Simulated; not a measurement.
# Ge2Ag2La2, a composed functional: a self-consistent calculation at fixed positions

Program: an electronic-structure code (development build), plane waves with its own PAW datasets. The cell is a slab in vacuum. It was generated, and needn't be a real material.

## Input

Lengths are in Å, energies in eV and positions fractional. Keys for the starting density, mixing and convergence are left out.

```yaml
crystal:
  lattice:
    - [4.61883, 0.0, 0.0]
    - [0.250486, 8.032972, 0.0]
    - [0.0, 0.0, 15.764403]
  atoms:
    - { symbol: Ge, position: [0.690696, 0.476437, 0.212026] }
    - { symbol: Ge, position: [0.714634, 0.979054, 0.046087] }
    - { symbol: Ag, position: [0.758829, 0.00889, 0.216393] }
    - { symbol: Ag, position: [0.716952, 0.503283, 0.043192] }
    - { symbol: La, position: [0.256786, 0.259819, 0.135801] }
    - { symbol: La, position: [0.210163, 0.747898, 0.143334] }
kpoints:
  mp_grid: { grid: [4, 3, 1], shift: [0.5, 0.0, 0.0] }
magnetization:
  spin_polarized: false
scf:
  occupations: { method: methfessel_paxton, width: 0.0264 }
  lower_state_search: "off"
hamiltonian:
  pseudopotentials: { kind: paw }
  xc:
    exchange: { pbe: { weight: 1.0, kappa: 1.205, mu: 0.2083 } }
    correlation: lda
basis:
  ecutwfc: 420
```

## Result

- Free energy: -36557.1705 eV per cell, -6092.8617 eV per atom (its zero depends on the PAW datasets)
- Energy extrapolated to zero smearing: -36557.1700 eV per cell
- Valence electrons: 88
- k-points at the start of the run: 6
- Spin: not polarised

Electrons near each atom are the smooth valence density's integral over a sphere (radii in Å: Ge 1.40, Ag 1.40, La 1.40). The spheres may overlap, only waves up to 11 Å⁻¹ are summed, and the values aren't ionic charges.

| Atom | Electrons |
|---|---|
| Ge 1 | 12.80 |
| Ge 2 | 12.66 |
| Ag 3 | 18.05 |
| Ag 4 | 18.01 |
| La 5 | 8.17 |
| La 6 | 8.14 |

Long-wave Fourier components of the smooth valence density, as the integral over the cell of the density times exp(-iG·r), in electrons:

| h k l | d, Å | Re | Im |
|---|---|---|---|
| 0 0 1 | 15.764 | 51.8 | -56.7 |
| 0 1 0 | 8.033 | -0.70 | -0.84 |
| 0 0 2 | 7.882 | -5.02 | -47.8 |
| 0 1 1 | 7.157 | -6.25 | -1.98 |
| 0 1 -1 | 7.157 | -2.27 | 4.04 |
| 0 1 2 | 5.626 | -8.35 | 4.74 |
| 0 1 -2 | 5.626 | -7.79 | 2.18 |
| 0 0 3 | 5.255 | -11.8 | -6.23 |
| 1 0 0 | 4.617 | -7.89 | 40.6 |
| 1 0 1 | 4.431 | 17.8 | 27.0 |
| 1 0 -1 | 4.431 | -28.9 | 19.4 |
| 0 1 3 | 4.397 | -1.76 | 8.90 |
| 0 1 -3 | 4.397 | -6.99 | -4.09 |
| 1 1 0 | 4.058 | 6.01 | 3.12 |

This state isn't known to be the ground state.
